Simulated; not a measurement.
# H8Na2Ga2, PBE: a self-consistent calculation at fixed positions

Program: an electronic-structure code (development build), plane waves with its own PAW datasets. The cell is strained, with displaced atoms. It was generated, and needn't be a real material.

## Input

Lengths are in Å, energies in eV and positions fractional. Keys for the starting density, mixing and convergence are left out.

```yaml
crystal:
  lattice:
    - [3.408425, 3.086367, -0.008145]
    - [3.499868, -3.185832, -0.12365]
    - [0.132202, -0.126026, -7.416717]
  atoms:
    - { symbol: H, position: [0.173718, 0.195971, 0.753973] }
    - { symbol: H, position: [0.818625, 0.808887, 0.242707] }
    - { symbol: H, position: [0.199599, 0.18681, 0.242485] }
    - { symbol: H, position: [0.776594, 0.821826, 0.756906] }
    - { symbol: H, position: [0.684827, 0.311898, 0.570349] }
    - { symbol: H, position: [0.326121, 0.685572, 0.072236] }
    - { symbol: H, position: [0.29775, 0.702585, 0.433971] }
    - { symbol: H, position: [0.702179, 0.301694, 0.930105] }
    - { symbol: Na, position: [0.357149, 0.662183, 0.757795] }
    - { symbol: Na, position: [0.644108, 0.355696, 0.260553] }
    - { symbol: Ga, position: [0.834338, 0.163004, 0.752954] }
    - { symbol: Ga, position: [0.155522, 0.842145, 0.255415] }
kpoints:
  mp_grid: { grid: [4, 4, 3], shift: [0.0, 0.5, 0.5] }
magnetization:
  spin_polarized: false
scf:
  occupations: { method: fermi_dirac }
  lower_state_search: "off"
hamiltonian:
  pseudopotentials: { kind: paw }
  xc: pbe
basis:
  ecutwfc: 420
```

## Result

- Free energy: -10666.8249 eV per cell, -888.9021 eV per atom (its zero depends on the PAW datasets)
- Energy extrapolated to zero smearing: -10666.8249 eV per cell
- Valence electrons: 52
- k-points at the start of the run: 24
- Spin: not polarised

Electrons near each atom are the smooth valence density's integral over a sphere (radii in Å: H 0.66, Na 1.40, Ga 1.40). The spheres may overlap, only waves up to 11 Å⁻¹ are summed, and the values aren't ionic charges.

| Atom | Electrons |
|---|---|
| H 1 | 0.69 |
| H 2 | 0.69 |
| H 3 | 0.67 |
| H 4 | 0.67 |
| H 5 | 0.68 |
| H 6 | 0.65 |
| H 7 | 0.69 |
| H 8 | 0.68 |
| Na 9 | 8.22 |
| Na 10 | 8.21 |
| Ga 11 | 12.51 |
| Ga 12 | 12.46 |

Long-wave Fourier components of the smooth valence density, as the integral over the cell of the density times exp(-iG·r), in electrons:

| h k l | d, Å | Re | Im |
|---|---|---|---|
| 0 0 1 | 7.409 | -0.17 | 0.03 |
| 0 1 0 | 4.706 | 3.08 | 0.27 |
| 1 0 0 | 4.577 | 2.02 | 0.48 |
| 0 1 1 | 4.067 | 7.07 | 0.60 |
| 1 0 -1 | 3.896 | 7.43 | 0.56 |
| 1 0 1 | 3.892 | -7.48 | -0.76 |
| 0 1 -1 | 3.885 | -6.80 | -0.22 |
| 0 0 2 | 3.705 | -35.4 | 2.61 |
| 1 1 0 | 3.451 | 34.1 | -0.68 |
| 1 1 1 | 3.173 | 0.59 | -0.18 |
| 1 -1 0 | 3.134 | -11.1 | -0.35 |
| 1 1 -1 | 3.086 | -1.32 | -0.04 |
| 0 1 2 | 2.985 | -3.99 | -0.52 |
| 1 -1 -1 | 2.923 | 28.4 | 2.88 |

This state isn't known to be the ground state.
